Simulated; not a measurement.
# EuBi, a composed functional: a self-consistent calculation at fixed positions

Program: an electronic-structure code (development build), plane waves with its own PAW datasets. The cell is a known structure type with other elements put in, then strained and with its atoms displaced. It was generated, and needn't be a real material.

## Input

Lengths are in Å, energies in eV and positions fractional. Keys for the starting density, mixing and convergence are left out.

```yaml
crystal:
  lattice:
    - [0.071572, 3.195114, 3.152522]
    - [3.164173, 0.002813, 3.221281]
    - [3.211329, 3.311029, -0.044343]
  atoms:
    - { symbol: Eu, position: [0.976281, 0.99372, 0.025488] }
    - { symbol: Bi, position: [0.440175, 0.529499, 0.521601] }
kpoints:
  mp_grid: { grid: [5, 5, 5], shift: [0.5, 0.0, 0.0] }
magnetization:
  spin_polarized: false
scf:
  occupations: { method: cold, width: 0.0422 }
hamiltonian:
  pseudopotentials: { kind: paw }
  xc: { exchange: r2scan, correlation: pbe }
basis:
  ecutwfc: 500
```

## Result

- Free energy: -21183.1162 eV per cell, -10591.5581 eV per atom (its zero depends on the PAW datasets)
- Energy extrapolated to zero smearing: -21183.1162 eV per cell
- Valence electrons: 32
- k-points at the start of the run: 63
- Spin: not polarised

Electrons near each atom are the smooth valence density's integral over a sphere (radii in Å: Eu 1.40, Bi 1.40). The spheres may overlap, only waves up to 11 Å⁻¹ are summed, and the values aren't ionic charges.

| Atom | Electrons |
|---|---|
| Eu 1 | 14.62 |
| Bi 2 | 13.09 |

Long-wave Fourier components of the smooth valence density, as its integral over the cell times exp(-iG·r), in electrons:

| h k l | d, Å | Re | Im |
|---|---|---|---|
| 0 0 1 | 3.777 | 1.41 | -0.47 |
| 1 1 1 | 3.711 | 1.49 | -0.22 |
| 0 1 0 | 3.704 | 1.64 | 2.25 |
| 1 0 0 | 3.601 | 2.05 | -1.87 |
| 1 0 1 | 3.248 | 18.6 | 1.95 |
| 1 1 0 | 3.208 | 18.3 | 3.50 |
| 0 1 1 | 3.150 | 17.8 | -3.83 |
| 0 1 -1 | 2.324 | 12.7 | 1.17 |
| 1 1 2 | 2.305 | 12.6 | -1.40 |
| 1 2 1 | 2.257 | 12.3 | -0.21 |
| 2 1 1 | 2.243 | 11.7 | 3.43 |
| 1 0 -1 | 2.238 | 11.2 | 4.67 |
| 1 -1 0 | 2.220 | 11.2 | 3.50 |
| 1 0 2 | 1.990 | 1.59 | -1.43 |

This state isn't known to be the ground state.
